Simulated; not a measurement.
# S2Ag2Cu2, a composed functional: a self-consistent calculation at fixed positions

Program: an electronic-structure code (development build), plane waves with its own PAW datasets. The cell is strained, with displaced atoms. It was generated, and needn't be a real material.

## Input

Lengths are in Å, energies in eV and positions fractional. Keys for the starting density, mixing and convergence are left out.

```yaml
crystal:
  lattice:
    - [1.990064, 3.190938, 0.003194]
    - [2.017153, -3.207452, 0.002463]
    - [-0.011133, -0.000877, -7.785745]
  atoms:
    - { symbol: S, position: [0.793032, 0.261196, 0.747469] }
    - { symbol: S, position: [0.246168, 0.787491, 0.257574] }
    - { symbol: Ag, position: [0.945337, 0.962076, 0.975689] }
    - { symbol: Ag, position: [0.000375, 0.98199, 0.493474] }
    - { symbol: Cu, position: [0.45068, 0.552757, 0.76888], spin: 1.0 }
    - { symbol: Cu, position: [0.463165, 0.394972, 0.254626], spin: 1.0 }
kpoints:
  mp_grid: { grid: [3, 3, 1], shift: [0, 0, 0] }
magnetization:
  spin_polarized: true
scf:
  occupations: { method: fermi_dirac, width: 0.1224 }
hamiltonian:
  pseudopotentials: { kind: paw }
  xc:
    exchange: pbe
    correlation: pbe
    exx: { coeff: 0.24, omega: 0.19 }
basis:
  ecutwfc: 420
```

## Result

The hybrid ran on the mesh above. Its free energy and density were then corrected to a 5×5×3 mesh, by adding the change that a PBE run showed between the two meshes.

- Free energy: -30240.6937 eV per cell, -5040.1156 eV per atom (its zero depends on the PAW datasets)
- Valence electrons: 88
- k-points at the start of the run: 5
- Spin: collinear, with every site's spin moment under 0.01 μB

Electrons near each atom are the smooth valence density's integral over a sphere (radii in Å: S 1.32, Ag 1.40, Cu 1.40). The spheres may overlap, only waves up to 11 Å⁻¹ are summed, and the values aren't ionic charges.

| Atom | Electrons |
|---|---|
| S 1 | 5.78 |
| S 2 | 5.87 |
| Ag 3 | 18.15 |
| Ag 4 | 18.14 |
| Cu 5 | 19.10 |
| Cu 6 | 19.19 |

Long-wave Fourier components of the smooth valence density, as the integral over the cell of the density times exp(-iG·r), in electrons:

| h k l | d, Å | Re | Im |
|---|---|---|---|
| 0 0 1 | 7.786 | 1.09 | 1.84 |
| 0 0 2 | 3.893 | -10.4 | 10.6 |
| 0 1 0 | 3.409 | 0.84 | 0.27 |
| 1 0 0 | 3.383 | -2.05 | -3.76 |
| 1 -1 0 | 3.199 | 46.3 | 2.46 |
| 0 1 -1 | 3.125 | 6.99 | 4.03 |
| 0 1 1 | 3.120 | -10.6 | 0.62 |
| 1 0 -1 | 3.106 | 2.89 | 1.64 |
| 1 0 1 | 3.100 | -7.21 | 6.39 |
| 1 -1 -1 | 2.959 | 17.0 | 4.27 |
| 1 -1 1 | 2.959 | -15.0 | 3.73 |
| 0 0 3 | 2.595 | -4.30 | 4.39 |
| 0 1 -2 | 2.567 | 45.9 | 7.21 |
| 0 1 2 | 2.562 | 42.4 | 8.39 |

This state isn't known to be the ground state.
